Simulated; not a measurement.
# CuO2Ca2Br2, LDA: a self-consistent calculation at fixed positions

Program: an electronic-structure code (development build), plane waves with its own PAW datasets. The cell is strained, with displaced atoms. It was generated, and needn't be a real material.

## Input

Lengths are in Å, energies in eV and positions fractional. Keys for the starting density, mixing and convergence are left out.

```yaml
crystal:
  lattice:
    - [0.021363, 3.694259, -0.054355]
    - [4.01367, 0.021363, -0.140679]
    - [2.330894, 1.978894, -8.818464]
  atoms:
    - { symbol: Cu, position: [0.999367, 0.036881, 0.985631] }
    - { symbol: O, position: [0.529842, 0.98519, 0.991169] }
    - { symbol: O, position: [0.035296, 0.520383, 0.986425] }
    - { symbol: Ca, position: [0.419731, 0.38477, 0.183108] }
    - { symbol: Ca, position: [0.571143, 0.61109, 0.811767] }
    - { symbol: Br, position: [0.20109, 0.144987, 0.644749] }
    - { symbol: Br, position: [0.829617, 0.848436, 0.335105] }
kpoints:
  mp_grid: { grid: [5, 5, 2], shift: [0.0, 0.5, 0.5] }
magnetization:
  spin_polarized: true
  magnetic_field: 4.0
scf:
  occupations: { method: fermi_dirac }
hamiltonian:
  pseudopotentials: { kind: paw }
  xc: lda
total_charge: -1
basis:
  ecutwfc: 420
```

## Result

- Free energy: -16598.3120 eV per cell, -2371.1874 eV per atom (its zero depends on the PAW datasets)
- Energy extrapolated to zero smearing: -16598.2722 eV per cell
- Valence electrons: 66
- k-points at the start of the run: 25
- Spin: collinear, with every site's spin moment under 0.01 μB

Electrons near each atom are the smooth valence density's integral over a sphere (radii in Å: Cu 1.40, O 0.95, Ca 1.40, Br 1.40). The spheres may overlap, only waves up to 11 Å⁻¹ are summed, and the values aren't ionic charges.

| Atom | Electrons |
|---|---|
| Cu 1 | 19.71 |
| O 2 | 5.74 |
| O 3 | 5.68 |
| Ca 4 | 8.58 |
| Ca 5 | 8.67 |
| Br 6 | 6.17 |
| Br 7 | 6.19 |

Long-wave Fourier components of the smooth valence density, as its integral over the cell times exp(-iG·r), in electrons:

| h k l | d, Å | Re | Im |
|---|---|---|---|
| 0 0 1 | 8.702 | 30.1 | 2.16 |
| 0 0 2 | 4.351 | 13.6 | 3.74 |
| 0 1 1 | 3.966 | 6.33 | -1.40 |
| 0 1 0 | 3.845 | 10.3 | -2.57 |
| 1 0 1 | 3.633 | 9.84 | 0.84 |
| 1 0 0 | 3.592 | 7.15 | -0.74 |
| 0 1 2 | 3.411 | 8.95 | -1.01 |
| 0 1 -1 | 3.193 | 11.4 | -3.28 |
| 1 0 2 | 3.156 | 11.6 | 2.84 |
| 1 0 -1 | 3.076 | 9.48 | -0.59 |
| 0 0 3 | 2.901 | 17.2 | 6.18 |
| 1 1 1 | 2.728 | 20.5 | -0.12 |
| 0 1 3 | 2.724 | 27.1 | 2.43 |
| 1 -1 0 | 2.702 | 19.7 | 4.45 |

This state isn't known to be the ground state.
